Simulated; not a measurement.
# Zn4Ca8N8, a composed functional: a self-consistent calculation at fixed positions

Program: an electronic-structure code (development build), plane waves with its own PAW datasets. The cell is strained, with displaced atoms. It was generated, and needn't be a real material.

## Input

Lengths are in Å, energies in eV and positions fractional. Keys for the starting density, mixing and convergence are left out.

```yaml
crystal:
  lattice:
    - [-2.067671, 1.895729, 6.822682]
    - [7.379956, -0.228991, -0.187335]
    - [-0.228991, 7.183096, 0.048361]
  atoms:
    - { symbol: Zn, position: [0.002534, 0.996455, 0.001806] }
    - { symbol: Zn, position: [0.983705, 0.497641, 0.013087] }
    - { symbol: Zn, position: [0.000323, 0.006457, 0.497727] }
    - { symbol: Zn, position: [0.00701, 0.507023, 0.488521] }
    - { symbol: Ca, position: [0.666985, 0.161015, 0.339524] }
    - { symbol: Ca, position: [0.666529, 0.655724, 0.333378] }
    - { symbol: Ca, position: [0.665157, 0.16579, 0.837217] }
    - { symbol: Ca, position: [0.666618, 0.654414, 0.835474] }
    - { symbol: Ca, position: [0.328278, 0.341132, 0.174802] }
    - { symbol: Ca, position: [0.317088, 0.827711, 0.172076] }
    - { symbol: Ca, position: [0.323659, 0.332236, 0.671229] }
    - { symbol: Ca, position: [0.334804, 0.837009, 0.663046] }
    - { symbol: "N", position: [0.284784, 0.062946, 0.9223] }
    - { symbol: "N", position: [0.28903, 0.575341, 0.928756] }
    - { symbol: "N", position: [0.285743, 0.06372, 0.425989] }
    - { symbol: "N", position: [0.290744, 0.574288, 0.429595] }
    - { symbol: "N", position: [0.706846, 0.417336, 0.560897] }
    - { symbol: "N", position: [0.711326, 0.931689, 0.580832] }
    - { symbol: "N", position: [0.710653, 0.42616, 0.067716] }
    - { symbol: "N", position: [0.715022, 0.930259, 0.070825] }
kpoints:
  mp_grid: { grid: [3, 3, 3], shift: [0.0, 0.5, 0.0] }
magnetization:
  spin_polarized: false
scf:
  occupations: { method: fermi_dirac }
  lower_state_search: "off"
hamiltonian:
  pseudopotentials: { kind: paw }
  xc:
    exchange: { pbe: { weight: 1.0, kappa: 0.735, mu: 0.1046 } }
    correlation: lyp
basis:
  ecutwfc: 420
```

## Result

- Free energy: -30376.0608 eV per cell, -1518.8030 eV per atom (its zero depends on the PAW datasets)
- Energy extrapolated to zero smearing: -30376.0511 eV per cell
- Valence electrons: 168
- k-points at the start of the run: 14
- Spin: not polarised

Electrons near each atom are the smooth valence density's integral over a sphere (radii in Å: Zn 1.40, Ca 1.40, N 1.02). The spheres may overlap, only waves up to 11 Å⁻¹ are summed, and the values aren't ionic charges.

| Atom | Electrons |
|---|---|
| Zn 1 | 11.62 |
| Zn 2 | 11.58 |
| Zn 3 | 11.56 |
| Zn 4 | 11.50 |
| Ca 5 | 8.52 |
| Ca 6 | 8.50 |
| Ca 7 | 8.52 |
| Ca 8 | 8.48 |
| Ca 9 | 8.49 |
| Ca 10 | 8.51 |
| Ca 11 | 8.48 |
| Ca 12 | 8.53 |
| N 13 | 4.69 |
| N 14 | 4.64 |
| N 15 | 4.69 |
| N 16 | 4.71 |
| N 17 | 4.66 |
| N 18 | 4.67 |
| N 19 | 4.75 |
| N 20 | 4.66 |

Long-wave Fourier components of the smooth valence density, as the integral over the cell of the density times exp(-iG·r), in electrons:

| h k l | d, Å | Re | Im |
|---|---|---|---|
| 0 1 0 | 7.016 | -0.55 | 0.02 |
| 0 0 1 | 6.914 | -0.59 | -2.09 |
| 1 0 0 | 6.757 | 1.41 | -0.37 |
| 1 -1 0 | 5.844 | -0.71 | -1.39 |
| 1 0 1 | 5.641 | 0.37 | -0.61 |
| 1 -1 1 | 5.013 | 0.39 | -0.52 |
| 0 1 1 | 4.984 | 0.01 | 2.82 |
| 0 1 -1 | 4.867 | -1.30 | -1.75 |
| 1 0 -1 | 4.295 | 0.99 | 3.93 |
| 1 1 0 | 4.258 | 2.32 | -0.77 |
| 1 -1 -1 | 4.062 | 0.91 | -2.89 |
| 1 1 1 | 3.962 | 0.74 | -1.21 |
| 1 -2 0 | 3.597 | 27.3 | 1.22 |
| 2 -1 1 | 3.510 | -0.05 | -0.49 |

This state isn't known to be the ground state.
